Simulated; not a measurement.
# Fe4Sb4S4, a composed functional: a self-consistent calculation at fixed positions

Program: an electronic-structure code (development build), plane waves with its own PAW datasets. The cell matches entry 1011042 of the Crystallography Open Database, at 1.044 times its volume per atom.

## Input

Lengths are in Å, energies in eV and positions fractional. Keys for the starting density, mixing and convergence are left out.

```yaml
crystal:
  lattice:
    - [6.10722332, 0.0, 0.0]
    - [0.0, 6.01591932, 0.0]
    - [2.30064784, 0.0, 5.65731777]
  atoms:
    - { symbol: Fe, position: [0.7, 0.015, 0.3] }
    - { symbol: Fe, position: [0.3, 0.515, 0.2] }
    - { symbol: Fe, position: [0.3, 0.985, 0.7] }
    - { symbol: Fe, position: [0.7, 0.485, 0.8] }
    - { symbol: Sb, position: [0.148, 0.13, 0.132] }
    - { symbol: Sb, position: [0.852, 0.63, 0.368] }
    - { symbol: Sb, position: [0.852, 0.87, 0.868] }
    - { symbol: Sb, position: [0.148, 0.37, 0.632] }
    - { symbol: S, position: [0.645, 0.144, 0.667] }
    - { symbol: S, position: [0.355, 0.644, 0.833] }
    - { symbol: S, position: [0.355, 0.856, 0.333] }
    - { symbol: S, position: [0.645, 0.356, 0.167] }
kpoints:
  mp_grid: { grid: [3, 3, 3], shift: [0.5, 0.5, 0.5] }
magnetization:
  spin_polarized: false
scf:
  occupations: { method: gaussian, width: 0.0179 }
  lower_state_search: "off"
hamiltonian:
  pseudopotentials: { kind: paw }
  xc: { exchange: pbe, correlation: lyp }
basis:
  ecutwfc: 420
```

## Result

- Free energy: -47461.4818 eV per cell, -3955.1235 eV per atom (its zero depends on the PAW datasets)
- Energy extrapolated to zero smearing: -47461.4818 eV per cell
- Valence electrons: 148
- k-points at the start of the run: 10
- Spin: not polarised

Electrons near each atom are the smooth valence density's integral over a sphere (radii in Å: Fe 1.40, Sb 1.40, S 1.32). The spheres may overlap, only waves up to 11 Å⁻¹ are summed, and the values aren't ionic charges.

| Atom | Electrons |
|---|---|
| Fe 1 | 16.18 |
| Fe 2 | 16.18 |
| Fe 3 | 16.18 |
| Fe 4 | 16.18 |
| Sb 5 | 13.18 |
| Sb 6 | 13.18 |
| Sb 7 | 13.18 |
| Sb 8 | 13.18 |
| S 9 | 5.51 |
| S 10 | 5.51 |
| S 11 | 5.51 |
| S 12 | 5.51 |

Long-wave Fourier components of the smooth valence density, as its integral over the cell times exp(-iG·r), in electrons:

| h k l | d, Å | Re | Im |
|---|---|---|---|
| 1 0 0 | 5.657 | 0.63 | 0.00 |
| 0 1 1 | 4.121 | -0.69 | 0.00 |
| 0 1 -1 | 4.121 | -0.69 | 0.00 |
| 1 1 0 | 4.121 | -11.4 | 0.00 |
| 1 -1 0 | 4.121 | 11.4 | 0.00 |
| 1 1 1 | 3.876 | 42.9 | 0.00 |
| 1 -1 1 | 3.876 | 42.9 | 0.00 |
| 1 0 2 | 3.027 | -34.1 | 0.00 |
| 0 2 0 | 3.008 | 40.6 | 0.00 |
| 1 1 -1 | 2.966 | -6.79 | 0.00 |
| 1 -1 -1 | 2.966 | -6.79 | 0.00 |
| 0 0 2 | 2.829 | -43.8 | 0.00 |
| 2 0 0 | 2.829 | -48.1 | 0.00 |
| 1 1 2 | 2.704 | -15.3 | 0.00 |

This state isn't known to be the ground state.
